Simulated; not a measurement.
# ReSe, PBE: a self-consistent calculation at fixed positions

Program: an electronic-structure code (development build), plane waves with its own PAW datasets. The system is an isolated atom, molecule or cluster in a periodic box.

## Input

Lengths are in Å, energies in eV and positions fractional. Keys for the starting density, mixing and convergence are left out.

```yaml
crystal:
  lattice:
    - [8.170212, 0.0, 0.0]
    - [0.0, 11.278222, 0.0]
    - [0.0, 0.0, 11.229747]
  atoms:
    - { symbol: Re, position: [0.892524, 0.634073, 0.130927] }
    - { symbol: Se, position: [0.795774, 0.783638, 0.315965] }
kpoints:
  mp_grid: { grid: [1, 1, 1], shift: [0.0, 0.0, 0.0] }
magnetization:
  spin_polarized: false
scf:
  occupations: { method: fermi_dirac }
  lower_state_search: "off"
hamiltonian:
  pseudopotentials: { kind: paw }
  xc: pbe
basis:
  ecutwfc: 420
```

## Result

- Free energy: -16327.1725 eV per cell, -8163.5863 eV per atom (its zero depends on the PAW datasets)
- Energy extrapolated to zero smearing: -16326.9140 eV per cell
- Valence electrons: 31
- k-points at the start of the run: 1
- Spin: not polarised

Electrons near each atom are the smooth valence density's integral over a sphere (radii in Å: Re 1.40, Se 1.40). The spheres may overlap, only waves up to 11 Å⁻¹ are summed, and the values aren't ionic charges.

| Atom | Electrons |
|---|---|
| Re 1 | 12.91 |
| Se 2 | 14.59 |

Long-wave Fourier components of the smooth valence density, as its integral over the cell times exp(-iG·r), in electrons:

| h k l | d, Å | Re | Im |
|---|---|---|---|
| 0 1 0 | 11.278 | -6.12 | 25.8 |
| 0 0 1 | 11.230 | 3.33 | -24.7 |
| 1 0 0 | 8.170 | 14.8 | 22.9 |
| 0 1 1 | 7.958 | 13.7 | 4.71 |
| 0 1 -1 | 7.958 | -28.1 | -2.78 |
| 1 1 0 | 6.617 | -25.4 | 9.12 |
| 1 -1 0 | 6.617 | 14.0 | -14.0 |
| 1 0 1 | 6.607 | 23.8 | -11.3 |
| 1 0 -1 | 6.607 | -13.7 | 11.1 |
| 1 1 1 | 5.701 | 4.52 | 19.0 |
| 1 1 -1 | 5.701 | -10.9 | -21.6 |
| 1 -1 1 | 5.701 | -16.0 | -20.3 |
| 1 -1 -1 | 5.701 | 4.15 | 4.63 |
| 0 2 0 | 5.639 | -14.4 | -6.43 |

This state isn't known to be the ground state.
